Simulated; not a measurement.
# Fe2Zr4, PBE0: a self-consistent calculation at fixed positions

Program: an electronic-structure code (development build), plane waves with its own PAW datasets. The cell is strained, with displaced atoms. It was generated, and needn't be a real material.

## Input

Lengths are in Å, energies in eV and positions fractional. Keys for the starting density, mixing and convergence are left out.

```yaml
crystal:
  lattice:
    - [-3.146138, 3.133369, 2.742139]
    - [3.139061, -3.150511, 2.753623]
    - [3.150059, 3.154432, -2.761698]
  atoms:
    - { symbol: Fe, position: [0.215694, 0.252981, 0.986654] }
    - { symbol: Fe, position: [0.704773, 0.729317, 0.98764] }
    - { symbol: Zr, position: [0.70504, 0.164844, 0.863979] }
    - { symbol: Zr, position: [0.193612, 0.328001, 0.500787] }
    - { symbol: Zr, position: [0.313301, 0.818343, 0.189302] }
    - { symbol: Zr, position: [0.797729, 0.700233, 0.542754] }
kpoints:
  mp_grid: { grid: [3, 3, 2], shift: [0, 0, 0] }
magnetization:
  spin_polarized: false
scf:
  occupations: { method: fermi_dirac, width: 0.0269 }
hamiltonian:
  pseudopotentials: { kind: paw }
  xc: pbe0
basis:
  ecutwfc: 420
```

## Result

The hybrid ran on the mesh above. Its free energy and density were then corrected to a 4×4×4 mesh, by adding the change that a PBE run showed between the two meshes.

- Free energy: -25698.3841 eV per cell, -4283.0640 eV per atom (its zero depends on the PAW datasets)
- Valence electrons: 80
- k-points at the start of the run: 10
- Spin: not polarised

Electrons near each atom are the smooth valence density's integral over a sphere (radii in Å: Fe 1.40, Zr 1.40). The spheres may overlap, only waves up to 11 Å⁻¹ are summed, and the values aren't ionic charges.

| Atom | Electrons |
|---|---|
| Fe 1 | 16.28 |
| Fe 2 | 16.20 |
| Zr 3 | 10.28 |
| Zr 4 | 10.19 |
| Zr 5 | 10.09 |
| Zr 6 | 10.25 |

Long-wave Fourier components of the smooth valence density, as its integral over the cell times exp(-iG·r), in electrons:

| h k l | d, Å | Re | Im |
|---|---|---|---|
| 0 0 1 | 4.449 | 19.4 | 3.08 |
| 1 -1 0 | 4.444 | 22.8 | 8.69 |
| 0 1 -1 | 4.151 | -1.97 | -1.38 |
| 1 0 -1 | 4.144 | 6.11 | 0.42 |
| 0 1 0 | 4.133 | -0.79 | 0.84 |
| 1 0 0 | 4.125 | -1.07 | 0.27 |
| 1 -1 -1 | 3.145 | 8.60 | -0.14 |
| 1 -1 1 | 3.144 | 6.97 | 8.85 |
| 1 1 -1 | 2.748 | -0.70 | -2.42 |
| 0 1 -2 | 2.511 | -15.8 | -4.32 |
| 1 0 -2 | 2.510 | 8.66 | 2.64 |
| 1 -2 1 | 2.507 | 9.85 | -1.15 |
| 1 -2 0 | 2.503 | -15.9 | -1.10 |
| 2 -1 -1 | 2.502 | -13.7 | -2.00 |

This state isn't known to be the ground state.
